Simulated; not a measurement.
# Cr8Sb6, PBE: a self-consistent calculation at fixed positions

Program: an electronic-structure code (development build), plane waves with its own PAW datasets. The cell is a crystal's, with a point defect. It was generated, and needn't be a real material.

## Input

Lengths are in Å, energies in eV and positions fractional. Keys for the starting density, mixing and convergence are left out.

```yaml
crystal:
  lattice:
    - [-0.004743, 3.760383, 0.014835]
    - [7.050558, -1.889008, -0.017884]
    - [2.117091, -0.040712, -9.571087]
  atoms:
    - { symbol: Cr, position: [0.660644, 0.337423, 0.550379] }
    - { symbol: Sb, position: [0.818355, 0.635326, 0.644786] }
    - { symbol: Cr, position: [0.435473, 0.87256, 0.727355] }
    - { symbol: Cr, position: [0.373078, 0.729305, 0.990498] }
    - { symbol: Cr, position: [0.003299, 0.992476, 0.503026] }
    - { symbol: Sb, position: [0.560444, 0.151821, 0.280324] }
    - { symbol: Sb, position: [0.666207, 0.287237, 0.015846] }
    - { symbol: Cr, position: [0.363807, 0.711066, 0.441028] }
    - { symbol: Sb, position: [0.921029, 0.85565, 0.275422] }
    - { symbol: Sb, position: [0.159739, 0.390555, 0.354727] }
    - { symbol: Sb, position: [0.104499, 0.128946, 0.742268] }
    - { symbol: Cr, position: [0.008946, 0.007307, 0.9989] }
    - { symbol: Cr, position: [0.246117, 0.459714, 0.821926] }
    - { symbol: Cr, position: [0.798479, 0.597505, 0.150731] }
kpoints:
  mp_grid: { grid: [5, 3, 2], shift: [0.0, 0.0, 0.5] }
magnetization:
  spin_polarized: false
scf:
  occupations: { method: fermi_dirac }
  lower_state_search: "off"
hamiltonian:
  pseudopotentials: { kind: paw }
  xc: pbe
basis:
  ecutwfc: 420
```

## Result

- Free energy: -65915.8208 eV per cell, -4708.2729 eV per atom (its zero depends on the PAW datasets)
- Energy extrapolated to zero smearing: -65915.3812 eV per cell
- Valence electrons: 202
- k-points at the start of the run: 15
- Spin: not polarised

Electrons near each atom are the smooth valence density's integral over a sphere (radii in Å: Cr 1.40, Sb 1.40). The spheres may overlap, only waves up to 11 Å⁻¹ are summed, and the values aren't ionic charges.

| Atom | Electrons |
|---|---|
| Cr 1 | 13.37 |
| Sb 2 | 13.47 |
| Cr 3 | 13.35 |
| Cr 4 | 13.21 |
| Cr 5 | 13.41 |
| Sb 6 | 13.43 |
| Sb 7 | 13.30 |
| Cr 8 | 13.53 |
| Sb 9 | 13.57 |
| Sb 10 | 13.46 |
| Sb 11 | 13.42 |
| Cr 12 | 13.34 |
| Cr 13 | 13.32 |
| Cr 14 | 13.48 |

Long-wave Fourier components of the smooth valence density, as its integral over the cell times exp(-iG·r), in electrons:

| h k l | d, Å | Re | Im |
|---|---|---|---|
| 0 0 1 | 9.568 | -8.87 | -0.14 |
| 0 1 0 | 6.880 | 3.09 | 6.35 |
| 0 1 1 | 6.269 | 0.62 | -0.46 |
| 0 1 -1 | 5.086 | -0.56 | -1.33 |
| 0 0 2 | 4.784 | 2.90 | 1.46 |
| 0 1 2 | 4.402 | 6.69 | 2.87 |
| 1 -1 0 | 3.628 | 8.59 | -3.41 |
| 1 0 0 | 3.627 | 7.16 | -0.07 |
| 0 1 -2 | 3.580 | -9.77 | -1.49 |
| 0 2 1 | 3.487 | 0.03 | 1.42 |
| 1 -1 -1 | 3.468 | 8.80 | -0.80 |
| 1 0 1 | 3.448 | 14.3 | -3.19 |
| 0 2 0 | 3.440 | -5.39 | 2.05 |
| 1 0 -1 | 3.337 | -20.1 | 3.27 |

This state isn't known to be the ground state.
